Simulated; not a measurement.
# O2HgCs2, PBE: a self-consistent calculation at fixed positions

Program: an electronic-structure code (development build), plane waves with its own PAW datasets. The cell is disordered. It was generated, and needn't be a real material.

## Input

Lengths are in Å, energies in eV and positions fractional. Keys for the starting density, mixing and convergence are left out.

```yaml
crystal:
  lattice:
    - [6.521741, 0.043334, -0.232504]
    - [0.674398, 4.797124, -0.671142]
    - [0.124197, -0.25005, 4.504732]
  atoms:
    - { symbol: O, position: [0.704887, 0.422891, 0.481018] }
    - { symbol: O, position: [0.487178, 0.242743, 0.533809] }
    - { symbol: Hg, position: [0.110917, 0.243309, 0.26377] }
    - { symbol: Cs, position: [0.875299, 0.926243, 0.696489] }
    - { symbol: Cs, position: [0.416748, 0.650416, 0.078874] }
kpoints:
  mp_grid: { grid: [3, 4, 4], shift: [0.0, 0.0, 0.0] }
magnetization:
  spin_polarized: false
scf:
  occupations: { method: fermi_dirac }
  lower_state_search: "off"
hamiltonian:
  pseudopotentials: { kind: paw }
  xc: pbe
basis:
  ecutwfc: 420
```

## Result

- Free energy: -26287.0342 eV per cell, -5257.4068 eV per atom (its zero depends on the PAW datasets)
- Energy extrapolated to zero smearing: -26287.0327 eV per cell
- Valence electrons: 50
- k-points at the start of the run: 26
- Spin: not polarised

Electrons near each atom are the smooth valence density's integral over a sphere (radii in Å: O 0.95, Hg 1.40, Cs 1.40). The spheres may overlap, only waves up to 11 Å⁻¹ are summed, and the values aren't ionic charges.

| Atom | Electrons |
|---|---|
| O 1 | 5.39 |
| O 2 | 5.37 |
| Hg 3 | 18.59 |
| Cs 4 | 6.72 |
| Cs 5 | 6.72 |

Long-wave Fourier components of the smooth valence density, as the integral over the cell of the density times exp(-iG·r), in electrons:

| h k l | d, Å | Re | Im |
|---|---|---|---|
| 1 0 0 | 6.452 | 5.18 | -4.97 |
| 0 1 0 | 4.749 | -2.19 | -17.4 |
| 0 0 1 | 4.432 | -9.00 | -12.9 |
| 1 1 0 | 4.133 | -0.41 | -8.28 |
| 1 0 1 | 3.688 | -11.4 | -13.8 |
| 1 0 -1 | 3.619 | 13.5 | 0.96 |
| 0 1 -1 | 3.596 | 14.4 | 6.07 |
| 1 -1 0 | 3.577 | 13.0 | 6.14 |
| 1 1 -1 | 3.280 | 16.5 | -9.82 |
| 2 0 0 | 3.226 | 4.77 | -8.29 |
| 1 -1 1 | 3.018 | 9.58 | 4.42 |
| 0 1 1 | 2.973 | -10.6 | 12.2 |
| 2 1 0 | 2.877 | -12.4 | -1.02 |
| 1 1 1 | 2.818 | -13.4 | 4.36 |

This state isn't known to be the ground state.
